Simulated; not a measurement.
# C2H3F3, HSE06: a self-consistent calculation at fixed positions

Program: an electronic-structure code (development build), plane waves with its own PAW datasets. The system is an isolated atom, molecule or cluster in a periodic box.

## Input

Lengths are in Å, energies in eV and positions fractional. Keys for the starting density, mixing and convergence are left out.

```yaml
crystal:
  lattice:
    - [12.745411, 0.0, 0.0]
    - [0.0, 13.172114, 0.0]
    - [0.0, 0.0, 12.587137]
  atoms:
    - { symbol: C, position: [0.455981814, 0.552630273, 0.497951081] }
    - { symbol: C, position: [0.501104822, 0.440674632, 0.523611798] }
    - { symbol: H, position: [0.398551486, 0.566870884, 0.551062802] }
    - { symbol: F, position: [0.531551754, 0.614359381, 0.53244238] }
    - { symbol: F, position: [0.441071683, 0.569938949, 0.403562956] }
    - { symbol: H, position: [0.522147263, 0.420846851, 0.596437044] }
    - { symbol: F, position: [0.601448514, 0.426800811, 0.475785196] }
    - { symbol: H, position: [0.453138039, 0.385640619, 0.48515267] }
kpoints:
  mp_grid: { grid: [1, 1, 1], shift: [0, 0, 0] }
magnetization:
  spin_polarized: false
scf:
  occupations: { method: gaussian, width: 0.0386 }
hamiltonian:
  pseudopotentials: { kind: paw }
  xc: hse06
basis:
  ecutwfc: 420
```

## Result

- Free energy: -2971.7813 eV per cell, -371.4727 eV per atom (its zero depends on the PAW datasets)
- Valence electrons: 32
- k-points at the start of the run: 1
- Spin: not polarised

Electrons near each atom are the smooth valence density's integral over a sphere (radii in Å: C 1.06, H 0.66, F 0.96). The spheres may overlap, only waves up to 11 Å⁻¹ are summed, and the values aren't ionic charges.

| Atom | Electrons |
|---|---|
| C 1 | 5.98 |
| C 2 | 4.79 |
| H 3 | 1.02 |
| F 4 | 6.92 |
| F 5 | 7.03 |
| H 6 | 1.02 |
| F 7 | 6.81 |
| H 8 | 0.92 |

Long-wave Fourier components of the smooth valence density, as its integral over the cell times exp(-iG·r), in electrons:

| h k l | d, Å | Re | Im |
|---|---|---|---|
| 0 1 0 | 13.172 | -27.3 | 3.61 |
| 1 0 0 | 12.745 | -29.0 | 1.45 |
| 0 0 1 | 12.587 | -29.6 | -2.39 |
| 1 1 0 | 9.159 | 27.1 | -4.84 |
| 1 -1 0 | 9.159 | 22.3 | 2.75 |
| 0 1 1 | 9.100 | 25.8 | -0.71 |
| 0 1 -1 | 9.100 | 24.7 | -5.38 |
| 1 0 1 | 8.956 | 25.8 | 0.15 |
| 1 0 -1 | 8.956 | 27.8 | -3.78 |
| 1 1 1 | 7.406 | -24.7 | 1.75 |
| 1 1 -1 | 7.406 | -25.3 | 7.54 |
| 1 -1 1 | 7.406 | -19.2 | -2.88 |
| 1 -1 -1 | 7.406 | -22.0 | -0.90 |
| 0 2 0 | 6.586 | 15.6 | -5.18 |

This state isn't known to be the ground state.
